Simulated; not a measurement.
# Cs2Tm2Zn2Te6, a composed functional: a self-consistent calculation at fixed positions

Program: an electronic-structure code (development build), plane waves with its own PAW datasets. The cell is a slab in vacuum. It was generated, and needn't be a real material.

## Input

Lengths are in Å, energies in eV and positions fractional. Keys for the starting density, mixing and convergence are left out.

```yaml
crystal:
  lattice:
    - [8.842546, 0.0, 0.0]
    - [0.137008, 12.044686, 0.0]
    - [0.0, 0.0, 16.995349]
  atoms:
    - { symbol: Cs, position: [0.542552, 0.72334, 0.025021] }
    - { symbol: Cs, position: [0.550025, 0.244278, 0.170202] }
    - { symbol: Tm, position: [0.041467, 0.998923, 0.119864], spin: 2.0 }
    - { symbol: Tm, position: [0.046768, 0.494066, 0.105377], spin: -2.0 }
    - { symbol: Zn, position: [0.188954, 0.754997, 0.211856] }
    - { symbol: Zn, position: [0.00398, 0.255868, 0.246445] }
    - { symbol: Te, position: [0.35305, 0.938175, 0.19337] }
    - { symbol: Te, position: [0.746153, 0.437582, 0.015107] }
    - { symbol: Te, position: [0.749367, 0.056075, 0.015914] }
    - { symbol: Te, position: [0.327582, 0.560727, 0.198279] }
    - { symbol: Te, position: [0.916096, 0.735988, 0.112017] }
    - { symbol: Te, position: [0.167584, 0.251487, 0.086707] }
kpoints:
  mp_grid: { grid: [2, 2, 1], shift: [0.5, 0.0, 0.0] }
magnetization:
  spin_polarized: true
scf:
  occupations: { method: fermi_dirac }
hamiltonian:
  pseudopotentials: { kind: paw }
  xc: { exchange: { pbe: 0.54, rpbe: 0.46 }, correlation: pbesol }
basis:
  ecutwfc: 420
```

## Result

- Free energy: -85856.3949 eV per cell, -7154.6996 eV per atom (its zero depends on the PAW datasets)
- Energy extrapolated to zero smearing: -85856.0339 eV per cell
- Valence electrons: 184
- k-points at the start of the run: 2
- Spin: collinear
- Total spin moment of the cell: about -0.1 μB

Electrons near each atom are the smooth valence density's integral over a sphere (radii in Å: Cs 1.40, Tm 1.40, Zn 1.40, Te 1.40). The spheres may overlap, only waves up to 11 Å⁻¹ are summed, and the values aren't ionic charges. The spin moments are the program's own, from other spheres that don't overlap.

| Atom | Electrons | Spin moment, μB |
|---|---|---|
| Cs 1 | 6.68 | -0.01 |
| Cs 2 | 6.68 | 0.00 |
| Tm 3 | 20.66 | 1.34 |
| Tm 4 | 20.70 | -1.38 |
| Zn 5 | 11.01 | 0.00 |
| Zn 6 | 10.85 | -0.01 |
| Te 7 | 14.09 | 0.02 |
| Te 8 | 14.00 | -0.40 |
| Te 9 | 13.97 | 0.47 |
| Te 10 | 14.11 | -0.03 |
| Te 11 | 14.08 | 0.00 |
| Te 12 | 14.08 | -0.04 |

Long-wave Fourier components of the smooth valence density, as the integral over the cell of the density times exp(-iG·r), in electrons:

| h k l | d, Å | Re | Im |
|---|---|---|---|
| 0 0 1 | 16.995 | 117 | -112 |
| 0 1 0 | 12.045 | -2.46 | -0.56 |
| 0 1 1 | 9.827 | 2.52 | -3.38 |
| 0 1 -1 | 9.827 | -8.27 | -2.58 |
| 1 0 0 | 8.842 | 46.3 | -18.9 |
| 0 0 2 | 8.498 | 3.80 | -109 |
| 1 0 1 | 7.844 | -5.90 | -23.9 |
| 1 0 -1 | 7.844 | 70.1 | 39.1 |
| 1 1 0 | 7.167 | 7.99 | -7.00 |
| 1 -1 0 | 7.089 | -11.8 | 8.87 |
| 0 1 2 | 6.944 | 2.12 | -11.7 |
| 0 1 -2 | 6.944 | -10.9 | -11.7 |
| 1 1 1 | 6.604 | -5.85 | -9.35 |
| 1 1 -1 | 6.604 | 0.51 | 7.27 |

This state isn't known to be the ground state. An open f shell has many self-consistent states, and a run often ends in a higher one.
